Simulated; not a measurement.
# Gd2Cr2O8, r2SCAN: a self-consistent calculation at fixed positions

Program: an electronic-structure code (development build), plane waves with its own PAW datasets. The cell matches entry 1008136 of the Crystallography Open Database, at 0.994 times its volume per atom.

## Input

Lengths are in Å, energies in eV and positions fractional. Keys for the starting density, mixing and convergence are left out.

```yaml
crystal:
  lattice:
    - [-3.59515522, 3.59515522, 3.15149989]
    - [3.59515522, -3.59515522, 3.15149989]
    - [3.59515522, 3.59515522, -3.15149989]
  atoms:
    - { symbol: Gd, position: [0.0, 0.0, 0.0] }
    - { symbol: Gd, position: [0.75, 0.25, 0.5] }
    - { symbol: Cr, position: [0.5, 0.5, 0.0] }
    - { symbol: Cr, position: [0.25, 0.75, 0.5] }
    - { symbol: O, position: [0.514, 0.332, 0.182] }
    - { symbol: O, position: [0.082, 0.4, 0.318] }
    - { symbol: O, position: [0.15, 0.332, 0.818] }
    - { symbol: O, position: [0.082, 0.764, 0.682] }
    - { symbol: O, position: [0.236, 0.918, 0.318] }
    - { symbol: O, position: [0.668, 0.486, 0.818] }
    - { symbol: O, position: [0.6, 0.918, 0.682] }
    - { symbol: O, position: [0.668, 0.85, 0.182] }
kpoints:
  mp_grid: { grid: [4, 4, 4], shift: [0.0, 0.0, 0.0] }
magnetization:
  spin_polarized: false
scf:
  occupations: { method: fermi_dirac, width: 0.0429 }
  lower_state_search: standard
hamiltonian:
  pseudopotentials: { kind: paw }
  xc: r2scan
basis:
  ecutwfc: 500
```

## Result

- Free energy: -30002.0224 eV per cell, -2500.1685 eV per atom (its zero depends on the PAW datasets)
- Energy extrapolated to zero smearing: -30001.9925 eV per cell
- Valence electrons: 112
- k-points at the start of the run: 36 (the crystal's symmetry wasn't imposed)
- Spin: not polarised

Electrons near each atom are the smooth valence density's integral over a sphere (radii in Å: Gd 1.40, Cr 1.40, O 0.95). The spheres may overlap, only waves up to 11 Å⁻¹ are summed, and the values aren't ionic charges.

| Atom | Electrons |
|---|---|
| Gd 1 | 15.84 |
| Gd 2 | 15.84 |
| Cr 3 | 16.30 |
| Cr 4 | 16.30 |
| O 5 | 5.75 |
| O 6 | 5.75 |
| O 7 | 5.75 |
| O 8 | 5.75 |
| O 9 | 5.75 |
| O 10 | 5.75 |
| O 11 | 5.75 |
| O 12 | 5.75 |

Long-wave Fourier components of the smooth valence density, as its integral over the cell times exp(-iG·r), in electrons:

| h k l | d, Å | Re | Im |
|---|---|---|---|
| 0 1 0 | 4.740 | 0.48 | -0.48 |
| 0 1 -1 | 4.740 | 0.49 | 0.49 |
| 1 0 0 | 4.740 | 0.48 | 0.48 |
| 1 0 -1 | 4.740 | 0.49 | -0.49 |
| 1 -1 1 | 3.595 | 51.0 | 0.00 |
| 1 -1 -1 | 3.595 | 51.0 | 0.00 |
| 2 -1 -1 | 2.864 | -5.84 | -5.84 |
| 0 1 1 | 2.864 | -5.82 | -5.82 |
| 0 1 -2 | 2.864 | -5.82 | 5.82 |
| 1 0 1 | 2.864 | -5.82 | 5.82 |
| 1 0 -2 | 2.864 | -5.82 | -5.82 |
| 1 -2 0 | 2.864 | -5.82 | 5.82 |
| 1 -2 1 | 2.864 | -5.84 | -5.84 |
| 2 -1 0 | 2.864 | -5.82 | 5.82 |

This state isn't known to be the ground state.
